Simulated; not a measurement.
# Si2Al2Sr2, PBE: a self-consistent calculation at fixed positions

Program: an electronic-structure code (development build), plane waves with its own PAW datasets. The cell is a crystal's, with a point defect. It was generated, and needn't be a real material.

## Input

Lengths are in Å, energies in eV and positions fractional. Keys for the starting density, mixing and convergence are left out.

```yaml
crystal:
  lattice:
    - [-0.007172, -0.005566, 4.756899]
    - [4.007305, -0.00474, -0.00605]
    - [1.996179, 9.351736, -2.392427]
  atoms:
    - { symbol: Si, position: [0.354055, 0.618396, 0.723438] }
    - { symbol: Si, position: [0.646235, 0.35472, 0.269976] }
    - { symbol: Al, position: [0.428705, 0.066967, 0.872979] }
    - { symbol: Al, position: [0.542218, 0.924733, 0.141012] }
    - { symbol: Sr, position: [0.973127, 0.504008, 0.991414] }
    - { symbol: Sr, position: [0.814836, 0.183177, 0.621636] }
kpoints:
  mp_grid: { grid: [4, 5, 2], shift: [0.0, 0.5, 0.5] }
magnetization:
  spin_polarized: false
scf:
  occupations: { method: methfessel_paxton, width: 0.018 }
  lower_state_search: "off"
hamiltonian:
  pseudopotentials: { kind: paw }
  xc: pbe
basis:
  ecutwfc: 420
```

## Result

- Free energy: -9435.1631 eV per cell, -1572.5272 eV per atom (its zero depends on the PAW datasets)
- Energy extrapolated to zero smearing: -9435.1630 eV per cell
- Valence electrons: 34
- k-points at the start of the run: 20
- Spin: not polarised

Electrons near each atom are the smooth valence density's integral over a sphere (radii in Å: Si 1.40, Al 1.40, Sr 1.40). The spheres may overlap, only waves up to 11 Å⁻¹ are summed, and the values aren't ionic charges.

| Atom | Electrons |
|---|---|
| Si 1 | 3.31 |
| Si 2 | 3.21 |
| Al 3 | 2.28 |
| Al 4 | 2.29 |
| Sr 5 | 8.07 |
| Sr 6 | 8.03 |

Long-wave Fourier components of the smooth valence density, as its integral over the cell times exp(-iG·r), in electrons:

| h k l | d, Å | Re | Im |
|---|---|---|---|
| 0 0 1 | 9.351 | 4.89 | 6.52 |
| 0 0 2 | 4.676 | 1.97 | -6.15 |
| 1 0 -1 | 4.613 | 2.97 | -5.78 |
| 1 0 0 | 4.607 | 3.51 | 7.02 |
| 0 1 0 | 3.920 | -4.15 | -5.44 |
| 0 1 1 | 3.916 | -4.31 | 5.07 |
| 1 0 -2 | 3.786 | 3.02 | 2.62 |
| 1 0 1 | 3.777 | 2.71 | -0.87 |
| 0 1 -1 | 3.375 | -7.26 | 2.58 |
| 0 1 2 | 3.367 | -6.92 | -2.46 |
| 0 0 3 | 3.117 | 8.16 | 4.41 |
| 1 -1 -1 | 3.069 | 1.30 | -1.32 |
| 1 1 0 | 3.060 | 1.31 | -0.52 |
| 1 0 -3 | 2.944 | 10.3 | 1.40 |

This state isn't known to be the ground state.
